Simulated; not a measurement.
# Ca2VO4, r2SCAN +U: a self-consistent calculation at fixed positions

Program: an electronic-structure code (development build), plane waves with its own PAW datasets. The cell is a known structure type with other elements put in, at an estimated volume. It was generated, and needn't be a real material.

## Input

Lengths are in Å, energies in eV and positions fractional. Keys for the starting density, mixing and convergence are left out.

```yaml
crystal:
  lattice:
    - [0.0, 3.66640534, 0.0]
    - [3.66640534, 0.0, 0.0]
    - [1.83320267, 1.83320267, -6.00508801]
  atoms:
    - { symbol: Ca, position: [0.35538, 0.35538, 0.28924] }
    - { symbol: Ca, position: [0.64462, 0.64462, 0.71076] }
    - { symbol: V, position: [0.0, 0.0, 0.0] }
    - { symbol: O, position: [0.5, 0.0, 0.0] }
    - { symbol: O, position: [0.0, 0.5, 0.0] }
    - { symbol: O, position: [0.1579, 0.1579, 0.6842] }
    - { symbol: O, position: [0.8421, 0.8421, 0.3158] }
kpoints:
  mp_grid: { grid: [5, 5, 3], shift: [0.0, 0.0, 0.5] }
magnetization:
  spin_polarized: true
scf:
  occupations: { method: fermi_dirac }
hamiltonian:
  pseudopotentials: { kind: paw }
  xc: r2scan
  hubbard:
    projectors: all-electron-ortho-atomic
    sites: [{ species: V, l: d, u_eff: 3.83 }]
basis:
  ecutwfc: 500
```

## Result

- Free energy: -8842.0911 eV per cell, -1263.1559 eV per atom (its zero depends on the PAW datasets)
- Energy extrapolated to zero smearing: -8842.0909 eV per cell
- Valence electrons: 57
- k-points at the start of the run: 38 (the crystal's symmetry wasn't imposed)
- Spin: collinear
- Total spin moment of the cell: about 1.0 μB

Electrons near each atom are the smooth valence density's integral over a sphere (radii in Å: Ca 1.40, V 1.40, O 0.95). The spheres may overlap, only waves up to 11 Å⁻¹ are summed, and the values aren't ionic charges. The spin moments are the program's own, from other spheres that don't overlap.

| Atom | Electrons | Spin moment, μB |
|---|---|---|
| Ca 1 | 8.51 | 0.00 |
| Ca 2 | 8.51 | 0.00 |
| V 3 | 14.25 | 0.77 |
| O 4 | 5.91 | -0.01 |
| O 5 | 5.92 | 0.03 |
| O 6 | 5.74 | -0.01 |
| O 7 | 5.74 | -0.01 |

Eigenvalues of the Hubbard occupation matrices (spin up; spin down):

- V 3 3d: 0.20 0.21 0.32 0.35 0.98; 0.13 0.17 0.17 0.31 0.32

Long-wave Fourier components of the smooth valence density, as its integral over the cell times exp(-iG·r), in electrons:

| h k l | d, Å | Re | Im |
|---|---|---|---|
| 0 0 1 | 6.005 | 14.0 | 0.00 |
| 0 1 0 | 3.507 | 6.59 | 0.00 |
| 0 1 1 | 3.507 | 6.59 | 0.00 |
| 1 0 0 | 3.507 | 6.69 | 0.00 |
| 1 0 1 | 3.507 | 6.65 | 0.00 |
| 0 0 2 | 3.002 | 1.15 | 0.00 |
| 0 1 2 | 2.704 | 8.50 | 0.00 |
| 0 1 -1 | 2.704 | 8.50 | 0.00 |
| 1 0 2 | 2.704 | 8.44 | 0.00 |
| 1 0 -1 | 2.704 | 8.61 | 0.00 |
| 1 1 1 | 2.592 | 17.1 | 0.00 |
| 1 -1 0 | 2.592 | 17.1 | 0.00 |
| 1 1 0 | 2.380 | -6.11 | 0.00 |
| 1 1 2 | 2.380 | -6.15 | 0.00 |

This state isn't known to be the ground state.
